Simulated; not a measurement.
# ZnFeSb, a composed functional: a self-consistent calculation at fixed positions

Program: an electronic-structure code (development build), plane waves with its own PAW datasets. The cell is strained, with displaced atoms. It was generated, and needn't be a real material.

## Input

Lengths are in Å, energies in eV and positions fractional. Keys for the starting density, mixing and convergence are left out.

```yaml
crystal:
  lattice:
    - [-0.016434, 2.866892, 2.74979]
    - [2.789631, 0.009948, 2.723407]
    - [2.785012, 2.83589, 0.014568]
  atoms:
    - { symbol: Zn, position: [0.723816, 0.761335, 0.771368] }
    - { symbol: Fe, position: [0.265422, 0.223673, 0.204807], spin: 4.0 }
    - { symbol: Sb, position: [0.979493, 0.068421, 0.007733] }
kpoints:
  mp_grid: { grid: [6, 6, 6], shift: [0, 0, 0] }
magnetization:
  spin_polarized: true
scf:
  occupations: { method: fermi_dirac }
hamiltonian:
  pseudopotentials: { kind: paw }
  xc: { exchange: pbe, correlation: pbe, exx: { coeff: 0.137 } }
basis:
  ecutwfc: 420
```

## Result

- Free energy: -14280.3739 eV per cell, -4760.1246 eV per atom (its zero depends on the PAW datasets)
- Energy extrapolated to zero smearing: -14280.3628 eV per cell
- Valence electrons: 43
- k-points at the start of the run: 112
- Spin: collinear
- Total spin moment of the cell: about -1.9 μB

Electrons near each atom are the smooth valence density's integral over a sphere (radii in Å: Zn 1.40, Fe 1.40, Sb 1.40). The spheres may overlap, only waves up to 11 Å⁻¹ are summed, and the values aren't ionic charges. The spin moments are the program's own, from other spheres that don't overlap.

| Atom | Electrons | Spin moment, μB |
|---|---|---|
| Zn 1 | 12.05 | 0.00 |
| Fe 2 | 16.41 | -1.74 |
| Sb 3 | 14.12 | 0.00 |

Long-wave Fourier components of the smooth valence density, as its integral over the cell times exp(-iG·r), in electrons:

| h k l | d, Å | Re | Im |
|---|---|---|---|
| 1 0 0 | 3.249 | 6.74 | -2.08 |
| 1 1 1 | 3.224 | 4.26 | -0.78 |
| 0 1 0 | 3.208 | 11.1 | -7.01 |
| 0 0 1 | 3.202 | 13.9 | -3.29 |
| 1 0 1 | 2.846 | -10.7 | -1.66 |
| 0 1 1 | 2.796 | -10.4 | -7.10 |
| 1 1 0 | 2.729 | -11.0 | -3.97 |
| 1 -1 0 | 2.002 | 19.3 | 2.36 |
| 1 1 2 | 1.987 | 18.3 | 1.63 |
| 2 1 1 | 1.984 | 19.9 | 1.64 |
| 1 0 -1 | 1.957 | 19.3 | -0.25 |
| 0 1 -1 | 1.956 | 19.8 | -2.71 |
| 1 2 1 | 1.949 | 17.3 | -0.58 |
| 2 0 1 | 1.718 | 5.05 | 2.66 |

This state isn't known to be the ground state.
